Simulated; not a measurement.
# Pb4O2F2Cl2, r2SCAN: a self-consistent calculation at fixed positions

Program: an electronic-structure code (development build), plane waves with its own PAW datasets. The cell is strained, with displaced atoms. It was generated, and needn't be a real material.

## Input

Lengths are in Å, energies in eV and positions fractional. Keys for the starting density, mixing and convergence are left out.

```yaml
crystal:
  lattice:
    - [-5.751941, 0.010963, -0.007345]
    - [0.010972, -5.780516, -0.001679]
    - [0.002562, 2.892096, 6.287516]
  atoms:
    - { symbol: Pb, position: [0.806298, 0.941116, 0.299432] }
    - { symbol: Pb, position: [0.199463, 0.375462, 0.260078] }
    - { symbol: Pb, position: [0.780747, 0.594355, 0.713005] }
    - { symbol: Pb, position: [0.203161, 0.080133, 0.688484] }
    - { symbol: O, position: [0.012056, 0.252028, 0.470991] }
    - { symbol: O, position: [0.99163, 0.726801, 0.471908] }
    - { symbol: F, position: [0.47272, 0.266037, 0.529947] }
    - { symbol: F, position: [0.490668, 0.755632, 0.473493] }
    - { symbol: Cl, position: [0.805278, 0.225777, 0.999538] }
    - { symbol: Cl, position: [0.232572, 0.777251, 0.999233] }
kpoints:
  mp_grid: { grid: [3, 4, 3], shift: [0.0, 0.0, 0.5] }
magnetization:
  spin_polarized: false
scf:
  occupations: { method: fermi_dirac, width: 0.063 }
  lower_state_search: "off"
hamiltonian:
  pseudopotentials: { kind: paw }
  xc: r2scan
total_charge: -2
basis:
  ecutwfc: 500
```

## Result

- Free energy: -52593.4375 eV per cell, -5259.3437 eV per atom (its zero depends on the PAW datasets)
- Energy extrapolated to zero smearing: -52593.4076 eV per cell
- Valence electrons: 98
- k-points at the start of the run: 19
- Spin: not polarised

Electrons near each atom are the smooth valence density's integral over a sphere (radii in Å: Pb 1.40, O 0.95, F 0.96, Cl 1.28). The spheres may overlap, only waves up to 11 Å⁻¹ are summed, and the values aren't ionic charges.

| Atom | Electrons |
|---|---|
| Pb 1 | 12.15 |
| Pb 2 | 12.07 |
| Pb 3 | 11.96 |
| Pb 4 | 12.00 |
| O 5 | 5.79 |
| O 6 | 5.69 |
| F 7 | 6.73 |
| F 8 | 6.71 |
| Cl 9 | 6.29 |
| Cl 10 | 6.26 |

Long-wave Fourier components of the smooth valence density, as its integral over the cell times exp(-iG·r), in electrons:

| h k l | d, Å | Re | Im |
|---|---|---|---|
| 0 0 1 | 6.287 | -23.6 | -2.44 |
| 1 0 0 | 5.752 | 13.6 | -1.78 |
| 0 1 -1 | 5.253 | 1.66 | 1.72 |
| 0 1 0 | 5.251 | 3.47 | -2.88 |
| 1 0 -1 | 4.249 | 2.47 | 4.07 |
| 1 0 1 | 4.238 | 0.34 | -3.42 |
| 1 -1 0 | 3.887 | 13.0 | 1.44 |
| 1 -1 1 | 3.884 | 16.4 | 2.47 |
| 1 1 -1 | 3.874 | -12.0 | 0.33 |
| 1 1 0 | 3.869 | -9.60 | -3.42 |
| 0 1 -2 | 3.394 | 6.45 | 0.42 |
| 0 1 1 | 3.392 | -2.44 | -1.62 |
| 0 0 2 | 3.143 | 0.08 | -0.38 |
| 1 -1 -1 | 2.927 | -36.1 | 1.77 |

This state isn't known to be the ground state.
